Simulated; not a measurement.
# NbTa3Te4Se4B, PBE: a self-consistent calculation at fixed positions

Program: an electronic-structure code (development build), plane waves with its own PAW datasets. The cell is a crystal's, with a point defect. It was generated, and needn't be a real material.

## Input

Lengths are in Å, energies in eV and positions fractional. Keys for the starting density, mixing and convergence are left out.

```yaml
crystal:
  lattice:
    - [0.025258, 5.580062, 5.480194]
    - [5.544261, 0.092703, 5.412749]
    - [5.560841, 5.529197, 0.076123]
  atoms:
    - { symbol: Nb, position: [0.577042, 0.607634, 0.606005] }
    - { symbol: Ta, position: [0.192032, 0.608427, 0.593792] }
    - { symbol: Ta, position: [0.596338, 0.617705, 0.1891] }
    - { symbol: Ta, position: [0.606629, 0.219093, 0.602646] }
    - { symbol: Te, position: [0.85563, 0.875141, 0.867059] }
    - { symbol: Te, position: [0.405377, 0.874319, 0.85084] }
    - { symbol: Te, position: [0.86171, 0.870291, 0.409819] }
    - { symbol: Te, position: [0.860854, 0.397674, 0.874571] }
    - { symbol: Se, position: [0.371524, 0.363115, 0.367015] }
    - { symbol: Se, position: [0.879946, 0.378427, 0.369309] }
    - { symbol: Se, position: [0.350233, 0.361623, 0.910802] }
    - { symbol: Se, position: [0.355244, 0.908859, 0.382099] }
    - { symbol: B, position: [0.997347, 0.018939, 0.988785] }
kpoints:
  mp_grid: { grid: [3, 3, 3], shift: [0.0, 0.0, 0.5] }
magnetization:
  spin_polarized: false
scf:
  occupations: { method: fermi_dirac }
  lower_state_search: "off"
hamiltonian:
  pseudopotentials: { kind: paw }
  xc: pbe
total_charge: -2
basis:
  ecutwfc: 420
```

## Result

- Free energy: -84285.0559 eV per cell, -6483.4658 eV per atom (its zero depends on the PAW datasets)
- Energy extrapolated to zero smearing: -84284.8914 eV per cell
- Valence electrons: 185
- k-points at the start of the run: 14
- Spin: not polarised

Electrons near each atom are the smooth valence density's integral over a sphere (radii in Å: Nb 1.40, Ta 1.40, Te 1.40, Se 1.40, B 1.15). The spheres may overlap, only waves up to 11 Å⁻¹ are summed, and the values aren't ionic charges.

| Atom | Electrons |
|---|---|
| Nb 1 | 11.49 |
| Ta 2 | 11.22 |
| Ta 3 | 11.22 |
| Ta 4 | 11.36 |
| Te 5 | 14.22 |
| Te 6 | 14.20 |
| Te 7 | 14.18 |
| Te 8 | 14.22 |
| Se 9 | 15.13 |
| Se 10 | 15.32 |
| Se 11 | 15.18 |
| Se 12 | 15.22 |
| B 13 | 2.34 |

Long-wave Fourier components of the smooth valence density, as its integral over the cell times exp(-iG·r), in electrons:

| h k l | d, Å | Re | Im |
|---|---|---|---|
| 1 1 1 | 6.408 | -23.7 | -7.06 |
| 1 0 0 | 6.370 | -23.0 | 8.70 |
| 0 0 1 | 6.289 | -22.3 | 9.89 |
| 0 1 0 | 6.264 | -19.6 | 7.32 |
| 0 1 1 | 5.540 | 1.41 | -0.51 |
| 1 0 1 | 5.507 | 5.03 | 0.61 |
| 1 1 0 | 5.407 | 3.83 | -1.20 |
| 1 1 2 | 3.920 | 5.68 | -1.46 |
| 2 1 1 | 3.910 | 6.24 | -3.95 |
| 1 -1 0 | 3.891 | 5.96 | -0.44 |
| 1 2 1 | 3.872 | 7.88 | 1.39 |
| 1 0 -1 | 3.867 | 6.59 | 1.64 |
| 0 1 -1 | 3.808 | 5.86 | -4.67 |
| 2 1 2 | 3.349 | 10.7 | -2.33 |

This state isn't known to be the ground state.
